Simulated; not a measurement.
# AgFeS2, a composed functional: a self-consistent calculation at fixed positions

Program: an electronic-structure code (development build), plane waves with its own PAW datasets. The cell is a known structure type with other elements put in, at an estimated volume. It was generated, and needn't be a real material.

## Input

Lengths are in Å, energies in eV and positions fractional. Keys for the starting density, mixing and convergence are left out.

```yaml
crystal:
  lattice:
    - [3.464328, 0.0, 0.0]
    - [-1.732164, 3.000197, 0.0]
    - [0.0, 0.0, 6.770286]
  atoms:
    - { symbol: Ag, position: [0.3333, 0.6667, 0.545] }
    - { symbol: Fe, position: [0.0, 0.0, 0.0] }
    - { symbol: S, position: [0.3333, 0.6667, 0.186] }
    - { symbol: S, position: [0.6667, 0.3333, 0.814] }
kpoints:
  mp_grid: { grid: [6, 6, 3], shift: [0.0, 0.0, 0.0] }
magnetization:
  spin_polarized: false
scf:
  occupations: { method: tetrahedron }
  lower_state_search: "off"
hamiltonian:
  pseudopotentials: { kind: paw }
  xc: { exchange: { rpw86: 0.48, slater: 0.52 }, correlation: lyp }
basis:
  ecutwfc: 420
```

## Result

- Free energy: -13729.5084 eV per cell, -3432.3771 eV per atom (its zero depends on the PAW datasets)
- Valence electrons: 47
- k-points at the start of the run: 34
- Spin: not polarised

Electrons near each atom are the smooth valence density's integral over a sphere (radii in Å: Ag 1.40, Fe 1.40, S 1.32). The spheres may overlap, only waves up to 11 Å⁻¹ are summed, and the values aren't ionic charges.

| Atom | Electrons |
|---|---|
| Ag 1 | 17.99 |
| Fe 2 | 15.88 |
| S 3 | 5.35 |
| S 4 | 5.40 |

Long-wave Fourier components of the smooth valence density, as the integral over the cell of the density times exp(-iG·r), in electrons:

| h k l | d, Å | Re | Im |
|---|---|---|---|
| 0 0 1 | 6.770 | 2.15 | 4.81 |
| 0 0 2 | 3.385 | 19.4 | -7.30 |
| 0 1 0 | 3.000 | 2.54 | 10.9 |
| 1 0 0 | 3.000 | 2.54 | -10.9 |
| 1 -1 0 | 3.000 | 2.53 | 10.9 |
| 0 1 1 | 2.743 | 16.3 | -11.4 |
| 0 1 -1 | 2.743 | 15.0 | -8.14 |
| 1 0 1 | 2.743 | 15.0 | 8.14 |
| 1 0 -1 | 2.743 | 16.3 | 11.4 |
| 1 -1 1 | 2.743 | 16.3 | -11.4 |
| 1 -1 -1 | 2.743 | 15.0 | -8.13 |
| 0 0 3 | 2.257 | 0.43 | 7.28 |
| 0 1 2 | 2.245 | 12.2 | 9.69 |
| 0 1 -2 | 2.245 | -0.02 | 4.51 |

This state isn't known to be the ground state. Spin polarisation was switched off, and a magnetic state may lie much lower.
